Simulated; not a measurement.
# O8As2B2, r2SCAN: a self-consistent calculation at fixed positions

Program: an electronic-structure code (development build), plane waves with its own PAW datasets. The cell is disordered. It was generated, and needn't be a real material.

## Input

Lengths are in Å, energies in eV and positions fractional. Keys for the starting density, mixing and convergence are left out.

```yaml
crystal:
  lattice:
    - [6.471302, 0.264462, 0.009358]
    - [1.275212, 4.65425, 0.008843]
    - [-1.451959, 0.523391, 5.113057]
  atoms:
    - { symbol: O, position: [0.308302, 0.761301, 0.317224] }
    - { symbol: O, position: [0.71855, 0.182135, 0.197026] }
    - { symbol: O, position: [0.613798, 0.878258, 0.783582] }
    - { symbol: O, position: [0.136947, 0.129606, 0.046407] }
    - { symbol: O, position: [0.549246, 0.481647, 0.687295] }
    - { symbol: O, position: [0.837403, 0.470354, 0.988032] }
    - { symbol: O, position: [0.933963, 0.856985, 0.041757] }
    - { symbol: O, position: [0.505313, 0.16683, 0.432596] }
    - { symbol: As, position: [0.101124, 0.857362, 0.659828] }
    - { symbol: As, position: [0.723643, 0.660109, 0.380258] }
    - { symbol: B, position: [0.363551, 0.325867, 0.919242] }
    - { symbol: B, position: [0.142315, 0.421537, 0.360711] }
kpoints:
  mp_grid: { grid: [3, 4, 4], shift: [0.0, 0.5, 0.5] }
magnetization:
  spin_polarized: false
scf:
  occupations: { method: fermi_dirac }
  lower_state_search: "off"
hamiltonian:
  pseudopotentials: { kind: paw }
  xc: r2scan
basis:
  ecutwfc: 500
```

## Result

- Free energy: -14549.1995 eV per cell, -1212.4333 eV per atom (its zero depends on the PAW datasets)
- Energy extrapolated to zero smearing: -14549.0856 eV per cell
- Valence electrons: 84
- k-points at the start of the run: 24
- Spin: not polarised

Electrons near each atom are the smooth valence density's integral over a sphere (radii in Å: O 0.95, As 1.40, B 1.15). The spheres may overlap, only waves up to 11 Å⁻¹ are summed, and the values aren't ionic charges.

| Atom | Electrons |
|---|---|
| O 1 | 5.28 |
| O 2 | 5.26 |
| O 3 | 5.21 |
| O 4 | 5.27 |
| O 5 | 5.24 |
| O 6 | 5.22 |
| O 7 | 5.23 |
| O 8 | 5.25 |
| As 9 | 13.35 |
| As 10 | 13.26 |
| B 11 | 1.80 |
| B 12 | 1.89 |

Long-wave Fourier components of the smooth valence density, as its integral over the cell times exp(-iG·r), in electrons:

| h k l | d, Å | Re | Im |
|---|---|---|---|
| 1 0 0 | 5.911 | 1.84 | 10.1 |
| 0 0 1 | 5.114 | -6.09 | -3.06 |
| 1 0 -1 | 4.572 | 2.73 | -1.32 |
| 0 1 0 | 4.568 | 3.99 | 15.4 |
| 1 1 0 | 4.355 | 5.66 | -3.23 |
| 0 1 1 | 3.619 | -1.92 | -7.19 |
| 1 1 -1 | 3.497 | 2.26 | -9.42 |
| 1 0 1 | 3.413 | 17.8 | 3.55 |
| 0 1 -1 | 3.228 | 7.55 | -14.4 |
| 1 1 1 | 3.160 | -5.04 | 5.48 |
| 1 -1 0 | 3.157 | 8.52 | -17.6 |
| 1 -1 -1 | 3.018 | -4.23 | 2.39 |
| 2 0 0 | 2.956 | -5.24 | -15.5 |
| 2 0 -1 | 2.953 | -10.9 | -6.50 |

This state isn't known to be the ground state.
